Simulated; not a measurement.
# ThCo, PBE: a self-consistent calculation at fixed positions

Program: an electronic-structure code (development build), plane waves with its own PAW datasets. The cell is a known structure type with other elements put in, then strained and with its atoms displaced. It was generated, and needn't be a real material.

## Input

Lengths are in Å, energies in eV and positions fractional. Keys for the starting density, mixing and convergence are left out.

```yaml
crystal:
  lattice:
    - [3.407377, 0.029825, 0.004076]
    - [0.029825, 3.418301, -0.008643]
    - [0.004076, -0.008643, 3.433823]
  atoms:
    - { symbol: Th, position: [0.495219, 0.521636, 0.531611] }
    - { symbol: Co, position: [0.981922, 0.002659, 0.958875] }
kpoints:
  mp_grid: { grid: [5, 5, 5], shift: [0.0, 0.0, 0.5] }
magnetization:
  spin_polarized: false
scf:
  occupations: { method: fermi_dirac }
  lower_state_search: "off"
hamiltonian:
  pseudopotentials: { kind: paw }
  xc: pbe
basis:
  ecutwfc: 420
```

## Result

- Free energy: -18359.9246 eV per cell, -9179.9623 eV per atom (its zero depends on the PAW datasets)
- Energy extrapolated to zero smearing: -18359.8853 eV per cell
- Valence electrons: 29
- k-points at the start of the run: 63
- Spin: not polarised

Electrons near each atom are the smooth valence density's integral over a sphere (radii in Å: Th 1.40, Co 1.39). The spheres may overlap, only waves up to 11 Å⁻¹ are summed, and the values aren't ionic charges.

| Atom | Electrons |
|---|---|
| Th 1 | 8.75 |
| Co 2 | 16.80 |

Long-wave Fourier components of the smooth valence density, as its integral over the cell times exp(-iG·r), in electrons:

| h k l | d, Å | Re | Im |
|---|---|---|---|
| 0 0 1 | 3.434 | 8.22 | 4.49 |
| 0 1 0 | 3.418 | 8.64 | 0.46 |
| 1 0 0 | 3.407 | 8.52 | 1.39 |
| 1 1 0 | 2.434 | 13.3 | 0.85 |
| 0 1 -1 | 2.429 | 12.9 | -2.90 |
| 1 0 1 | 2.421 | 12.5 | 3.69 |
| 0 1 1 | 2.416 | 12.8 | 1.96 |
| 1 0 -1 | 2.416 | 13.1 | -1.12 |
| 1 -1 0 | 2.392 | 13.0 | 1.78 |
| 1 1 -1 | 1.988 | 8.30 | -1.62 |
| 1 1 1 | 1.984 | 7.85 | 3.60 |
| 1 -1 1 | 1.968 | 7.68 | 3.59 |
| 1 -1 -1 | 1.958 | 8.35 | -1.54 |
| 0 0 2 | 1.717 | 7.40 | 3.97 |

This state isn't known to be the ground state.
